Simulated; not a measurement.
# Ti10Ir2Bi4, PBE: a self-consistent calculation at fixed positions

Program: an electronic-structure code (development build), plane waves with its own PAW datasets. The cell is a known structure type with other elements put in, at an estimated volume. It was generated, and needn't be a real material.

## Input

Lengths are in Å, energies in eV and positions fractional. Keys for the starting density, mixing and convergence are left out.

```yaml
crystal:
  lattice:
    - [0.0, 0.0, 5.467871]
    - [5.394815, -5.394815, 2.733936]
    - [5.394815, 5.394815, -2.733936]
  atoms:
    - { symbol: Ti, position: [0.2105, 0.8587, 0.2797] }
    - { symbol: Ti, position: [0.0692, 0.7203, 0.8587] }
    - { symbol: Ti, position: [0.7895, 0.1413, 0.7203] }
    - { symbol: Ti, position: [0.9308, 0.2797, 0.1413] }
    - { symbol: Ti, position: [0.2895, 0.2797, 0.8587] }
    - { symbol: Ti, position: [0.4308, 0.8587, 0.7203] }
    - { symbol: Ti, position: [0.7105, 0.7203, 0.1413] }
    - { symbol: Ti, position: [0.5692, 0.1413, 0.2797] }
    - { symbol: Ti, position: [0.75, 0.5, 0.5] }
    - { symbol: Ti, position: [0.25, 0.5, 0.5] }
    - { symbol: Ir, position: [0.25, 0.0, 0.0] }
    - { symbol: Ir, position: [0.75, 0.0, 0.0] }
    - { symbol: Bi, position: [0.6635, 0.5, 0.827] }
    - { symbol: Bi, position: [0.1635, 0.173, 0.5] }
    - { symbol: Bi, position: [0.3365, 0.5, 0.173] }
    - { symbol: Bi, position: [0.8365, 0.827, 0.5] }
kpoints:
  mp_grid: { grid: [4, 3, 3], shift: [0.0, 0.5, 0.5] }
magnetization:
  spin_polarized: false
scf:
  occupations: { method: fermi_dirac }
  lower_state_search: "off"
hamiltonian:
  pseudopotentials: { kind: paw }
  xc: pbe
basis:
  ecutwfc: 420
```

## Result

- Free energy: -98458.7704 eV per cell, -6153.6732 eV per atom (its zero depends on the PAW datasets)
- Energy extrapolated to zero smearing: -98458.4011 eV per cell
- Valence electrons: 214
- k-points at the start of the run: 14
- Spin: not polarised

Electrons near each atom are the smooth valence density's integral over a sphere (radii in Å: Ti 1.40, Ir 1.40, Bi 1.40). The spheres may overlap, only waves up to 11 Å⁻¹ are summed, and the values aren't ionic charges.

| Atom | Electrons |
|---|---|
| Ti 1 | 10.76 |
| Ti 2 | 10.76 |
| Ti 3 | 10.76 |
| Ti 4 | 10.76 |
| Ti 5 | 10.76 |
| Ti 6 | 10.76 |
| Ti 7 | 10.76 |
| Ti 8 | 10.76 |
| Ti 9 | 10.89 |
| Ti 10 | 10.89 |
| Ir 11 | 16.04 |
| Ir 12 | 16.04 |
| Bi 13 | 13.11 |
| Bi 14 | 13.11 |
| Bi 15 | 13.11 |
| Bi 16 | 13.11 |

Long-wave Fourier components of the smooth valence density, as its integral over the cell times exp(-iG·r), in electrons:

| h k l | d, Å | Re | Im |
|---|---|---|---|
| 0 0 1 | 7.629 | 14.5 | 0.00 |
| 0 1 0 | 7.629 | 14.5 | 0.00 |
| 0 1 1 | 5.395 | 17.2 | 0.00 |
| 0 1 -1 | 5.395 | 17.2 | 0.00 |
| 0 0 2 | 3.815 | 10.9 | 0.00 |
| 0 2 0 | 3.815 | 10.9 | 0.00 |
| 1 2 -1 | 3.618 | 10.7 | 0.00 |
| 1 0 1 | 3.618 | -10.7 | 0.00 |
| 1 0 -2 | 3.618 | 10.7 | 0.00 |
| 1 1 -2 | 3.618 | -10.7 | 0.00 |
| 1 2 0 | 3.618 | -10.7 | 0.00 |
| 1 -1 0 | 3.618 | 10.7 | 0.00 |
| 1 1 1 | 3.618 | 10.7 | 0.00 |
| 1 -1 -1 | 3.618 | -10.7 | 0.00 |

This state isn't known to be the ground state.
